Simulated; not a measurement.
# F4Cs2Ag, r2SCAN: a self-consistent calculation at fixed positions

Program: an electronic-structure code (development build), plane waves with its own PAW datasets. The cell is strained, with displaced atoms. It was generated, and needn't be a real material.

## Input

Lengths are in Å, energies in eV and positions fractional. Keys for the starting density, mixing and convergence are left out.

```yaml
crystal:
  lattice:
    - [0.007226, 4.474804, -0.001367]
    - [4.471934, 0.007226, 0.005007]
    - [2.231825, 2.243133, -6.930962]
  atoms:
    - { symbol: F, position: [0.168428, 0.16422, 0.673205] }
    - { symbol: F, position: [0.863435, 0.850296, 0.287338] }
    - { symbol: Cs, position: [0.359361, 0.339806, 0.276604] }
    - { symbol: Cs, position: [0.586611, 0.632555, 0.742476] }
    - { symbol: F, position: [0.552066, 0.01674, 0.995964] }
    - { symbol: F, position: [0.999876, 0.506412, 0.992475] }
    - { symbol: Ag, position: [0.972068, 0.035831, 0.027511] }
kpoints:
  mp_grid: { grid: [4, 4, 3], shift: [0.5, 0.0, 0.0] }
magnetization:
  spin_polarized: false
scf:
  occupations: { method: fermi_dirac }
  lower_state_search: "off"
hamiltonian:
  pseudopotentials: { kind: paw }
  xc: r2scan
basis:
  ecutwfc: 500
```

## Result

- Free energy: -22217.5092 eV per cell, -3173.9299 eV per atom (its zero depends on the PAW datasets)
- Energy extrapolated to zero smearing: -22217.4539 eV per cell
- Valence electrons: 65
- k-points at the start of the run: 24
- Spin: not polarised

Electrons near each atom are the smooth valence density's integral over a sphere (radii in Å: F 0.96, Cs 1.40, Ag 1.40). The spheres may overlap, only waves up to 11 Å⁻¹ are summed, and the values aren't ionic charges.

| Atom | Electrons |
|---|---|
| F 1 | 6.67 |
| F 2 | 6.79 |
| Cs 3 | 6.72 |
| Cs 4 | 6.72 |
| F 5 | 6.75 |
| F 6 | 6.74 |
| Ag 7 | 18.48 |

Long-wave Fourier components of the smooth valence density, as the integral over the cell of the density times exp(-iG·r), in electrons:

| h k l | d, Å | Re | Im |
|---|---|---|---|
| 0 0 1 | 6.933 | 24.3 | -2.86 |
| 1 0 1 | 4.259 | 16.8 | 1.79 |
| 0 1 0 | 4.259 | 15.6 | -4.66 |
| 1 0 0 | 4.258 | 15.0 | 2.59 |
| 0 1 1 | 4.253 | 14.0 | -5.95 |
| 0 0 2 | 3.466 | 8.48 | -5.20 |
| 0 1 -1 | 3.217 | 7.85 | 1.80 |
| 1 0 2 | 3.216 | 8.10 | -1.48 |
| 1 0 -1 | 3.214 | 6.73 | 9.77 |
| 0 1 2 | 3.210 | 5.35 | -10.1 |
| 1 1 1 | 3.168 | 19.7 | 0.37 |
| 1 -1 0 | 3.158 | 18.6 | 5.96 |
| 1 1 0 | 2.883 | -2.44 | 2.32 |
| 1 1 2 | 2.880 | -3.68 | -3.45 |

This state isn't known to be the ground state.
